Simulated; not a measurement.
# Ca2Sb2Cu2, RPBE: a self-consistent calculation at fixed positions

Program: an electronic-structure code (development build), plane waves with its own PAW datasets. The cell is disordered. It was generated, and needn't be a real material.

## Input

Lengths are in Å, energies in eV and positions fractional. Keys for the starting density, mixing and convergence are left out.

```yaml
crystal:
  lattice:
    - [5.984184, -1.039728, -0.685411]
    - [-1.581605, 5.297537, -0.077349]
    - [0.561791, 0.271487, 5.228153]
  atoms:
    - { symbol: Ca, position: [0.55091, 0.863079, 0.829523] }
    - { symbol: Ca, position: [0.851057, 0.181923, 0.334523] }
    - { symbol: Sb, position: [0.021058, 0.454806, 0.831722] }
    - { symbol: Sb, position: [0.466516, 0.326522, 0.083888] }
    - { symbol: Cu, position: [0.051237, 0.784723, 0.238667] }
    - { symbol: Cu, position: [0.119615, 0.995136, 0.725559] }
kpoints:
  mp_grid: { grid: [4, 4, 4], shift: [0.0, 0.0, 0.0] }
magnetization:
  spin_polarized: false
scf:
  occupations: { method: fermi_dirac }
  lower_state_search: "off"
hamiltonian:
  pseudopotentials: { kind: paw }
  xc: rpbe
basis:
  ecutwfc: 420
```

## Result

- Free energy: -29889.6009 eV per cell, -4981.6002 eV per atom (its zero depends on the PAW datasets)
- Energy extrapolated to zero smearing: -29889.5617 eV per cell
- Valence electrons: 88
- k-points at the start of the run: 36
- Spin: not polarised

Electrons near each atom are the smooth valence density's integral over a sphere (radii in Å: Ca 1.40, Sb 1.40, Cu 1.40). The spheres may overlap, only waves up to 11 Å⁻¹ are summed, and the values aren't ionic charges.

| Atom | Electrons |
|---|---|
| Ca 1 | 8.49 |
| Ca 2 | 8.54 |
| Sb 3 | 13.16 |
| Sb 4 | 13.08 |
| Cu 5 | 18.19 |
| Cu 6 | 18.27 |

Long-wave Fourier components of the smooth valence density, as the integral over the cell of the density times exp(-iG·r), in electrons:

| h k l | d, Å | Re | Im |
|---|---|---|---|
| 1 0 0 | 5.484 | 26.6 | -12.7 |
| 0 0 1 | 5.265 | 15.2 | 4.50 |
| 0 1 0 | 4.961 | 11.7 | 1.84 |
| 1 -1 0 | 4.913 | 0.44 | -19.8 |
| 1 0 -1 | 3.827 | -18.3 | -4.78 |
| 1 0 1 | 3.770 | -1.02 | -1.13 |
| 0 1 -1 | 3.615 | -13.8 | -10.2 |
| 1 -1 -1 | 3.612 | 12.1 | -5.81 |
| 0 1 1 | 3.607 | -6.89 | 4.43 |
| 1 -1 1 | 3.572 | -13.1 | -2.28 |
| 1 1 0 | 3.067 | 13.0 | 6.18 |
| 2 -1 0 | 3.033 | -25.3 | -22.4 |
| 1 -2 0 | 2.764 | 2.34 | -5.54 |
| 2 0 0 | 2.742 | 30.1 | -19.0 |

This state isn't known to be the ground state.
